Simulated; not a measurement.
# O8Sn2Hg4, PBE: a self-consistent calculation at fixed positions

Program: an electronic-structure code (development build), plane waves with its own PAW datasets. The cell is a known structure type with other elements put in, then strained and with its atoms displaced. It was generated, and needn't be a real material.

## Input

Lengths are in Å, energies in eV and positions fractional. Keys for the starting density, mixing and convergence are left out.

```yaml
crystal:
  lattice:
    - [-3.493827, 5.522629, -0.029345]
    - [3.496493, -0.030145, 6.031839]
    - [3.3517, 5.434061, 0.055433]
  atoms:
    - { symbol: O, position: [0.289994, 0.083937, 0.165454] }
    - { symbol: O, position: [0.815818, 0.069057, 0.198034] }
    - { symbol: O, position: [0.272964, 0.445839, 0.788326] }
    - { symbol: O, position: [0.140231, 0.415942, 0.30126] }
    - { symbol: O, position: [0.723495, 0.936208, 0.852642] }
    - { symbol: O, position: [0.186776, 0.901985, 0.752997] }
    - { symbol: O, position: [0.774423, 0.602288, 0.161951] }
    - { symbol: O, position: [0.809762, 0.565974, 0.707648] }
    - { symbol: Sn, position: [0.117093, 0.240931, 0.138103] }
    - { symbol: Sn, position: [0.86665, 0.753854, 0.864066] }
    - { symbol: Hg, position: [0.484898, 0.272003, 0.39513] }
    - { symbol: Hg, position: [0.795171, 0.239999, 0.801504] }
    - { symbol: Hg, position: [0.570107, 0.780144, 0.52633] }
    - { symbol: Hg, position: [0.208052, 0.774778, 0.214544] }
kpoints:
  mp_grid: { grid: [4, 3, 4], shift: [0.0, 0.0, 0.0] }
magnetization:
  spin_polarized: false
scf:
  occupations: { method: fermi_dirac }
  lower_state_search: "off"
hamiltonian:
  pseudopotentials: { kind: paw }
  xc: pbe
basis:
  ecutwfc: 420
```

## Result

- Free energy: -71825.4613 eV per cell, -5130.3901 eV per atom (its zero depends on the PAW datasets)
- Energy extrapolated to zero smearing: -71825.4591 eV per cell
- Valence electrons: 156
- k-points at the start of the run: 26
- Spin: not polarised

Electrons near each atom are the smooth valence density's integral over a sphere (radii in Å: O 0.95, Sn 1.40, Hg 1.40). The spheres may overlap, only waves up to 11 Å⁻¹ are summed, and the values aren't ionic charges.

| Atom | Electrons |
|---|---|
| O 1 | 5.80 |
| O 2 | 5.78 |
| O 3 | 5.66 |
| O 4 | 5.69 |
| O 5 | 5.85 |
| O 6 | 5.73 |
| O 7 | 5.93 |
| O 8 | 5.66 |
| Sn 9 | 13.85 |
| Sn 10 | 14.69 |
| Hg 11 | 18.40 |
| Hg 12 | 18.66 |
| Hg 13 | 18.58 |
| Hg 14 | 18.54 |

Long-wave Fourier components of the smooth valence density, as its integral over the cell times exp(-iG·r), in electrons:

| h k l | d, Å | Re | Im |
|---|---|---|---|
| 0 1 0 | 5.988 | 5.43 | 0.91 |
| 1 0 1 | 5.477 | -4.29 | 4.93 |
| 1 -1 0 | 5.311 | -0.67 | -0.53 |
| 1 0 0 | 5.234 | 0.62 | 7.14 |
| 0 1 1 | 5.222 | -0.76 | -5.62 |
| 0 0 1 | 5.127 | 2.80 | -7.14 |
| 1 1 1 | 4.052 | 7.23 | 2.17 |
| 1 -1 1 | 4.031 | -10.1 | -3.02 |
| 1 -1 -1 | 3.421 | 7.17 | -0.42 |
| 1 -2 0 | 3.330 | -9.13 | 3.02 |
| 0 2 1 | 3.313 | 0.48 | -2.60 |
| 1 1 0 | 3.273 | -3.31 | 1.18 |
| 0 1 -1 | 3.241 | 11.9 | -1.48 |
| 2 -1 1 | 3.148 | 51.7 | 2.87 |

This state isn't known to be the ground state.
